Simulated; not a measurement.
# Pd4Mg, a composed functional: a self-consistent calculation at fixed positions

Program: an electronic-structure code (development build), plane waves with its own PAW datasets. The cell is a known structure type with other elements put in, at an estimated volume. It was generated, and needn't be a real material.

## Input

Lengths are in Å, energies in eV and positions fractional. Keys for the starting density, mixing and convergence are left out.

```yaml
crystal:
  lattice:
    - [0.0, 3.995752, 0.0]
    - [3.995752, 0.0, 0.0]
    - [1.997876, 1.997876, -4.838892]
  atoms:
    - { symbol: Pd, position: [0.38, 0.38, 0.24] }
    - { symbol: Pd, position: [0.62, 0.62, 0.76] }
    - { symbol: Mg, position: [0.0, 0.0, 0.0] }
    - { symbol: Pd, position: [0.75, 0.25, 0.5] }
    - { symbol: Pd, position: [0.25, 0.75, 0.5] }
kpoints:
  mp_grid: { grid: [5, 5, 4], shift: [0.5, 0.5, 0.5] }
magnetization:
  spin_polarized: false
scf:
  occupations: { method: fermi_dirac }
  lower_state_search: "off"
hamiltonian:
  pseudopotentials: { kind: paw }
  xc: { exchange: r2scan, correlation: pbe }
basis:
  ecutwfc: 500
```

## Result

- Free energy: -29865.2078 eV per cell, -5973.0416 eV per atom (its zero depends on the PAW datasets)
- Energy extrapolated to zero smearing: -29865.1367 eV per cell
- Valence electrons: 82
- k-points at the start of the run: 30
- Spin: not polarised

Electrons near each atom are the smooth valence density's integral over a sphere (radii in Å: Pd 1.40, Mg 1.40). The spheres may overlap, only waves up to 11 Å⁻¹ are summed, and the values aren't ionic charges.

| Atom | Electrons |
|---|---|
| Pd 1 | 18.00 |
| Pd 2 | 18.00 |
| Mg 3 | 8.75 |
| Pd 4 | 17.90 |
| Pd 5 | 17.90 |

Long-wave Fourier components of the smooth valence density, as its integral over the cell times exp(-iG·r), in electrons:

| h k l | d, Å | Re | Im |
|---|---|---|---|
| 0 0 1 | 4.839 | -19.9 | 0.00 |
| 0 1 0 | 3.693 | -11.9 | 0.00 |
| 0 1 1 | 3.693 | -11.9 | 0.00 |
| 1 0 0 | 3.693 | -11.9 | 0.00 |
| 1 0 1 | 3.693 | -11.9 | 0.00 |
| 1 1 1 | 2.825 | 6.77 | 0.00 |
| 1 -1 0 | 2.825 | 6.77 | 0.00 |
| 0 1 2 | 2.510 | 19.1 | 0.00 |
| 0 1 -1 | 2.510 | 19.1 | 0.00 |
| 1 0 2 | 2.510 | 19.1 | 0.00 |
| 1 0 -1 | 2.510 | 19.1 | 0.00 |
| 1 1 0 | 2.440 | 26.8 | 0.00 |
| 1 1 2 | 2.440 | 26.8 | 0.00 |
| 1 -1 1 | 2.440 | 26.8 | 0.00 |

This state isn't known to be the ground state.
